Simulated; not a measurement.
# H2, ωPBEh: a self-consistent calculation at fixed positions

Program: an electronic-structure code (development build), plane waves with its own PAW datasets. The system is an isolated atom, molecule or cluster in a periodic box.

## Input

Lengths are in Å, energies in eV and positions fractional. Keys for the starting density, mixing and convergence are left out.

```yaml
crystal:
  lattice:
    - [8.244771, 0.0, 0.0]
    - [0.0, 7.955528, 0.0]
    - [0.0, 0.0, 8.514962]
  atoms:
    - { symbol: H, position: [0.476393202, 0.512701974, 0.524620735], spin: 2.0 }
    - { symbol: H, position: [0.523606798, 0.487298026, 0.475379265], spin: 0.0 }
kpoints:
  mp_grid: { grid: [1, 1, 1], shift: [0, 0, 0] }
magnetization:
  spin_polarized: true
scf:
  occupations: { method: fermi_dirac, width: 0.0834 }
hamiltonian:
  pseudopotentials: { kind: paw }
  xc: wpbeh
basis:
  ecutwfc: 420
```

## Result

- Free energy: -31.3436 eV per cell, -15.6718 eV per atom (its zero depends on the PAW datasets)
- Valence electrons: 2
- k-points at the start of the run: 1
- Spin: collinear, with every site's spin moment under 0.01 μB

Electrons near each atom are the smooth valence density's integral over a sphere (radii in Å: H 0.66). The spheres may overlap, only waves up to 11 Å⁻¹ are summed, and the values aren't ionic charges.

| Atom | Electrons |
|---|---|
| H 1 | 0.94 |
| H 2 | 0.94 |

Long-wave Fourier components of the smooth valence density, as its integral over the cell times exp(-iG·r), in electrons:

| h k l | d, Å | Re | Im |
|---|---|---|---|
| 0 0 1 | 8.515 | -1.89 | 0.00 |
| 1 0 0 | 8.245 | -1.88 | 0.00 |
| 0 1 0 | 7.955 | -1.88 | 0.00 |
| 1 0 1 | 5.923 | 1.80 | 0.00 |
| 1 0 -1 | 5.923 | 1.75 | 0.00 |
| 0 1 1 | 5.813 | 1.76 | 0.00 |
| 0 1 -1 | 5.813 | 1.79 | 0.00 |
| 1 1 0 | 5.725 | 1.78 | 0.00 |
| 1 -1 0 | 5.725 | 1.76 | 0.00 |
| 1 1 1 | 4.751 | -1.69 | 0.00 |
| 1 1 -1 | 4.751 | -1.67 | 0.00 |
| 1 -1 1 | 4.751 | -1.69 | 0.00 |
| 1 -1 -1 | 4.751 | -1.63 | 0.00 |
| 0 0 2 | 4.258 | 1.59 | 0.00 |

This state isn't known to be the ground state.
